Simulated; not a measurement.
# Ni5Th, a composed functional: a self-consistent calculation at fixed positions

Program: an electronic-structure code (development build), plane waves with its own PAW datasets. The cell is a known structure type with other elements put in, then strained and with its atoms displaced. It was generated, and needn't be a real material.

## Input

Lengths are in Å, energies in eV and positions fractional. Keys for the starting density, mixing and convergence are left out.

```yaml
crystal:
  lattice:
    - [4.710515, 0.042784, -0.02606]
    - [-2.318206, 4.452916, 0.052216]
    - [-0.02086, 0.036219, 4.134007]
  atoms:
    - { symbol: Ni, position: [0.458595, 0.019501, 0.520651] }
    - { symbol: Ni, position: [0.495417, 0.50428, 0.497328] }
    - { symbol: Ni, position: [0.970073, 0.50715, 0.53212] }
    - { symbol: Ni, position: [0.358124, 0.650428, 0.009133] }
    - { symbol: Ni, position: [0.653742, 0.322608, 0.062992] }
    - { symbol: Th, position: [0.965587, 0.951471, 0.970141] }
kpoints:
  mp_grid: { grid: [4, 4, 4], shift: [0.0, 0.5, 0.5] }
magnetization:
  spin_polarized: false
scf:
  occupations: { method: methfessel_paxton, width: 0.0468 }
  lower_state_search: "off"
hamiltonian:
  pseudopotentials: { kind: paw }
  xc: { exchange: { slater: 0.43, rpw86: 0.57 }, correlation: pbe }
basis:
  ecutwfc: 420
```

## Result

- Free energy: -42157.7781 eV per cell, -7026.2964 eV per atom (its zero depends on the PAW datasets)
- Energy extrapolated to zero smearing: -42157.7777 eV per cell
- Valence electrons: 102
- k-points at the start of the run: 32
- Spin: not polarised

Electrons near each atom are the smooth valence density's integral over a sphere (radii in Å: Ni 1.38, Th 1.40). The spheres may overlap, only waves up to 11 Å⁻¹ are summed, and the values aren't ionic charges.

| Atom | Electrons |
|---|---|
| Ni 1 | 17.78 |
| Ni 2 | 17.98 |
| Ni 3 | 17.89 |
| Ni 4 | 17.89 |
| Ni 5 | 17.94 |
| Th 6 | 8.63 |

Long-wave Fourier components of the smooth valence density, as the integral over the cell of the density times exp(-iG·r), in electrons:

| h k l | d, Å | Re | Im |
|---|---|---|---|
| 0 1 0 | 4.473 | -25.4 | -0.03 |
| 1 0 0 | 4.198 | -27.4 | 0.56 |
| 1 -1 0 | 4.138 | -19.1 | -7.63 |
| 0 0 1 | 4.133 | -9.85 | -0.79 |
| 0 1 1 | 3.063 | -0.49 | 4.39 |
| 0 1 -1 | 3.009 | 7.87 | -1.13 |
| 1 -1 -1 | 2.950 | 8.25 | 10.2 |
| 1 0 -1 | 2.947 | -2.10 | -3.40 |
| 1 0 1 | 2.943 | 4.85 | 7.23 |
| 1 -1 1 | 2.899 | 3.23 | 8.01 |
| 1 1 0 | 2.540 | 14.6 | -1.07 |
| 1 -2 0 | 2.500 | 14.8 | -9.50 |
| 2 -1 0 | 2.355 | 11.4 | -2.14 |
| 0 2 0 | 2.237 | 24.5 | -5.25 |

This state isn't known to be the ground state. Spin polarisation was switched off, and a magnetic state may lie much lower.
